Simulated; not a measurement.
# Hf, r2SCAN: a self-consistent calculation at fixed positions

Program: an electronic-structure code (development build), plane waves with its own PAW datasets. The system is an isolated atom, molecule or cluster in a periodic box.

## Input

Lengths are in Å, energies in eV and positions fractional. Keys for the starting density, mixing and convergence are left out.

```yaml
crystal:
  lattice:
    - [9.922057, 0.0, 0.0]
    - [0.0, 9.922057, 0.0]
    - [0.0, 0.0, 9.922057]
  atoms:
    - { symbol: Hf, position: [0.5, 0.5, 0.5], spin: 2.0 }
kpoints:
  mp_grid: { grid: [1, 1, 1], shift: [0.0, 0.0, 0.0] }
magnetization:
  spin_polarized: true
scf:
  occupations: { method: fermi_dirac, width: 0.0659 }
hamiltonian:
  pseudopotentials: { kind: paw }
  xc: r2scan
basis:
  ecutwfc: 500
```

## Result

- Free energy: -15726.7153 eV per cell, -15726.7153 eV per atom (its zero depends on the PAW datasets)
- Energy extrapolated to zero smearing: -15726.7152 eV per cell
- Valence electrons: 26
- k-points at the start of the run: 1
- Spin: collinear
- Total spin moment of the cell: about 2.0 μB

Electrons near each atom are the smooth valence density's integral over a sphere (radii in Å: Hf 1.40). The spheres may overlap, only waves up to 11 Å⁻¹ are summed, and the values aren't ionic charges. The spin moments are the program's own, from other spheres that don't overlap.

| Atom | Electrons | Spin moment, μB |
|---|---|---|
| Hf 1 | 23.69 | 2.00 |

Long-wave Fourier components of the smooth valence density, as its integral over the cell times exp(-iG·r), in electrons:

| h k l | d, Å | Re | Im |
|---|---|---|---|
| 0 0 1 | 9.922 | -24.8 | 0.00 |
| 0 1 0 | 9.922 | -24.8 | 0.00 |
| 1 0 0 | 9.922 | -24.8 | 0.00 |
| 0 1 1 | 7.016 | 23.6 | 0.00 |
| 0 1 -1 | 7.016 | 23.6 | 0.00 |
| 1 0 1 | 7.016 | 23.6 | 0.00 |
| 1 0 -1 | 7.016 | 23.6 | 0.00 |
| 1 1 0 | 7.016 | 23.6 | 0.00 |
| 1 -1 0 | 7.016 | 23.6 | 0.00 |
| 1 1 1 | 5.729 | -22.7 | 0.00 |
| 1 1 -1 | 5.729 | -22.7 | 0.00 |
| 1 -1 1 | 5.729 | -22.7 | 0.00 |
| 1 -1 -1 | 5.729 | -22.7 | 0.00 |
| 0 0 2 | 4.961 | 21.9 | 0.00 |

This state isn't known to be the ground state.
